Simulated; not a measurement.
# MnF3K, a composed functional: a self-consistent calculation at fixed positions

Program: an electronic-structure code (development build), plane waves with its own PAW datasets. The cell is strained, with displaced atoms. It was generated, and needn't be a real material.

## Input

Lengths are in Å, energies in eV and positions fractional. Keys for the starting density, mixing and convergence are left out.

```yaml
crystal:
  lattice:
    - [4.32211, 0.000727, 0.009805]
    - [0.000727, 4.34512, 0.030789]
    - [0.009805, 0.030789, 4.21688]
  atoms:
    - { symbol: Mn, position: [0.495935, 0.517658, 0.489977], spin: 4.5 }
    - { symbol: F, position: [0.015198, 0.512791, 0.496008], spin: 0.0 }
    - { symbol: F, position: [0.513719, 0.999539, 0.497614], spin: 0.0 }
    - { symbol: F, position: [0.49312, 0.518204, 0.000976], spin: 0.0 }
    - { symbol: K, position: [0.993028, 0.99601, 0.006051], spin: 0.0 }
kpoints:
  mp_grid: { grid: [3, 3, 3], shift: [0, 0, 0] }
magnetization:
  spin_polarized: true
scf:
  occupations: { method: fermi_dirac }
hamiltonian:
  pseudopotentials: { kind: paw }
  xc:
    exchange: pbe
    correlation: pbe
    exx: { coeff: 0.275, omega: 0.264 }
basis:
  ecutwfc: 420
```

## Result

The hybrid ran on the mesh above. Its free energy and density were then corrected to a 4×4×4 mesh, by adding the change that a PBE run showed between the two meshes.

- Free energy: -7867.0867 eV per cell, -1573.4173 eV per atom (its zero depends on the PAW datasets)
- Valence electrons: 45
- k-points at the start of the run: 14
- Spin: collinear
- Total spin moment of the cell: about 5.0 μB

Electrons near each atom are the smooth valence density's integral over a sphere (radii in Å: Mn 1.40, F 0.96, K 1.40). The spheres may overlap, only waves up to 11 Å⁻¹ are summed, and the values aren't ionic charges. The spin moments are the program's own, from other spheres that don't overlap.

| Atom | Electrons | Spin moment, μB |
|---|---|---|
| Mn 1 | 14.02 | 4.23 |
| F 2 | 6.75 | 0.06 |
| F 3 | 6.75 | 0.05 |
| F 4 | 6.76 | 0.06 |
| K 5 | 7.79 | 0.00 |

Long-wave Fourier components of the smooth valence density, as its integral over the cell times exp(-iG·r), in electrons:

| h k l | d, Å | Re | Im |
|---|---|---|---|
| 0 1 0 | 4.345 | -11.8 | 2.77 |
| 1 0 0 | 4.322 | -12.0 | -0.36 |
| 0 0 1 | 4.216 | -11.9 | -1.29 |
| 1 1 0 | 3.065 | 9.99 | 0.52 |
| 1 -1 0 | 3.064 | 9.79 | 3.00 |
| 0 1 1 | 3.048 | 9.93 | -0.30 |
| 1 0 1 | 3.025 | 9.82 | 0.74 |
| 1 0 -1 | 3.011 | 9.82 | -0.14 |
| 0 1 -1 | 3.004 | 9.64 | -1.39 |
| 1 1 1 | 2.495 | 9.67 | -1.13 |
| 1 -1 -1 | 2.487 | 9.64 | -0.35 |
| 1 -1 1 | 2.470 | 9.76 | -1.48 |
| 1 1 -1 | 2.463 | 9.56 | 0.02 |
| 0 2 0 | 2.172 | 24.5 | -3.32 |

This state isn't known to be the ground state.
